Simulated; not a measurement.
# C2Tb, PBE: a self-consistent calculation at fixed positions

Program: an electronic-structure code (development build), plane waves with its own PAW datasets. The cell is strained, with displaced atoms. It was generated, and needn't be a real material.

## Input

Lengths are in Å, energies in eV and positions fractional. Keys for the starting density, mixing and convergence are left out.

```yaml
crystal:
  lattice:
    - [-0.004977, 3.735576, -0.005655]
    - [3.735082, -0.004977, -0.011395]
    - [1.874666, 1.870071, -3.145151]
  atoms:
    - { symbol: C, position: [0.392329, 0.40986, 0.197222] }
    - { symbol: C, position: [0.607214, 0.601863, 0.78703] }
    - { symbol: Tb, position: [0.011245, 0.007478, 0.991307] }
kpoints:
  mp_grid: { grid: [6, 6, 6], shift: [0.5, 0.0, 0.0] }
magnetization:
  spin_polarized: false
scf:
  occupations: { method: fermi_dirac }
  lower_state_search: "off"
hamiltonian:
  pseudopotentials: { kind: paw }
  xc: pbe
basis:
  ecutwfc: 420
```

## Result

- Free energy: -10441.1238 eV per cell, -3480.3746 eV per atom (its zero depends on the PAW datasets)
- Energy extrapolated to zero smearing: -10440.7439 eV per cell
- Valence electrons: 27
- k-points at the start of the run: 108
- Spin: not polarised

Electrons near each atom are the smooth valence density's integral over a sphere (radii in Å: C 1.06, Tb 1.40). The spheres may overlap, only waves up to 11 Å⁻¹ are summed, and the values aren't ionic charges.

| Atom | Electrons |
|---|---|
| C 1 | 4.22 |
| C 2 | 4.22 |
| Tb 3 | 16.86 |

Long-wave Fourier components of the smooth valence density, as its integral over the cell times exp(-iG·r), in electrons:

| h k l | d, Å | Re | Im |
|---|---|---|---|
| 0 1 1 | 3.218 | 8.34 | 0.04 |
| 1 0 1 | 3.214 | 8.10 | -0.41 |
| 1 0 0 | 3.205 | 8.25 | -0.87 |
| 0 1 0 | 3.201 | 8.03 | -0.42 |
| 0 0 1 | 3.137 | 13.2 | 0.71 |
| 1 -1 0 | 2.645 | 14.6 | -0.09 |
| 1 1 1 | 2.638 | 14.6 | -0.60 |
| 1 1 2 | 2.025 | 8.49 | -0.03 |
| 1 -1 -1 | 2.024 | 8.32 | -0.62 |
| 1 -1 1 | 2.020 | 8.66 | 0.32 |
| 1 1 0 | 2.012 | 8.42 | -0.94 |
| 2 0 1 | 1.868 | 9.05 | -0.49 |
| 0 2 1 | 1.867 | 9.07 | -0.33 |
| 0 1 2 | 1.829 | 7.38 | 0.46 |

This state isn't known to be the ground state.
